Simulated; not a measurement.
# Bi3O10V2Na, PBE: a self-consistent calculation at fixed positions

Program: an electronic-structure code (development build), plane waves with its own PAW datasets. The cell is disordered. It was generated, and needn't be a real material.

## Input

Lengths are in Å, energies in eV and positions fractional. Keys for the starting density, mixing and convergence are left out.

```yaml
crystal:
  lattice:
    - [5.436878, -0.496238, -0.466046]
    - [0.026896, 7.485116, -0.812932]
    - [0.296748, 0.144056, 5.89781]
  atoms:
    - { symbol: Bi, position: [0.129732, 0.14189, 0.600997] }
    - { symbol: O, position: [0.513951, 0.048619, 0.994838] }
    - { symbol: Bi, position: [0.372738, 0.355772, 0.019104] }
    - { symbol: O, position: [0.179974, 0.046029, 0.027175] }
    - { symbol: O, position: [0.384721, 0.667899, 0.906819] }
    - { symbol: V, position: [0.634904, 0.864593, 0.652741] }
    - { symbol: O, position: [0.008205, 0.429359, 0.821154] }
    - { symbol: O, position: [0.378522, 0.777768, 0.212043] }
    - { symbol: O, position: [0.684813, 0.784096, 0.046261] }
    - { symbol: Na, position: [0.87926, 0.532824, 0.229077] }
    - { symbol: O, position: [0.155161, 0.857735, 0.776012] }
    - { symbol: O, position: [0.682722, 0.375291, 0.734218] }
    - { symbol: V, position: [0.36267, 0.508643, 0.514474] }
    - { symbol: Bi, position: [0.629612, 0.177232, 0.381095] }
    - { symbol: O, position: [0.851664, 0.068206, 0.963658] }
    - { symbol: O, position: [0.943878, 0.976684, 0.247571] }
kpoints:
  mp_grid: { grid: [4, 3, 3], shift: [0.5, 0.5, 0.5] }
magnetization:
  spin_polarized: false
scf:
  occupations: { method: fermi_dirac }
  lower_state_search: "off"
hamiltonian:
  pseudopotentials: { kind: paw }
  xc: pbe
basis:
  ecutwfc: 420
```

## Result

- Free energy: -50139.1677 eV per cell, -3133.6980 eV per atom (its zero depends on the PAW datasets)
- Energy extrapolated to zero smearing: -50138.8894 eV per cell
- Valence electrons: 140
- k-points at the start of the run: 18
- Spin: not polarised

Electrons near each atom are the smooth valence density's integral over a sphere (radii in Å: Bi 1.40, O 0.95, V 1.40, Na 1.40). The spheres may overlap, only waves up to 11 Å⁻¹ are summed, and the values aren't ionic charges.

| Atom | Electrons |
|---|---|
| Bi 1 | 12.72 |
| O 2 | 5.42 |
| Bi 3 | 12.75 |
| O 4 | 5.33 |
| O 5 | 5.31 |
| V 6 | 11.44 |
| O 7 | 5.40 |
| O 8 | 5.23 |
| O 9 | 5.24 |
| Na 10 | 8.25 |
| O 11 | 5.29 |
| O 12 | 5.41 |
| V 13 | 11.62 |
| Bi 14 | 12.84 |
| O 15 | 5.34 |
| O 16 | 5.35 |

Long-wave Fourier components of the smooth valence density, as the integral over the cell of the density times exp(-iG·r), in electrons:

| h k l | d, Å | Re | Im |
|---|---|---|---|
| 0 1 0 | 7.479 | 9.31 | -11.9 |
| 0 0 1 | 5.881 | 7.22 | 6.80 |
| 1 0 0 | 5.458 | -15.6 | -3.60 |
| 0 1 -1 | 4.830 | 2.87 | 4.41 |
| 1 -1 0 | 4.588 | 9.96 | 13.5 |
| 0 1 1 | 4.440 | 1.56 | 6.85 |
| 1 1 0 | 4.248 | 4.38 | 3.91 |
| 1 0 -1 | 4.091 | -7.28 | -4.64 |
| 1 0 1 | 3.915 | 8.08 | -1.90 |
| 0 2 0 | 3.739 | 10.9 | 3.16 |
| 1 -1 1 | 3.646 | -8.17 | 0.88 |
| 1 -1 -1 | 3.590 | 9.85 | -10.7 |
| 1 1 -1 | 3.589 | -15.4 | -0.37 |
| 1 1 1 | 3.315 | 3.18 | -2.10 |

This state isn't known to be the ground state.
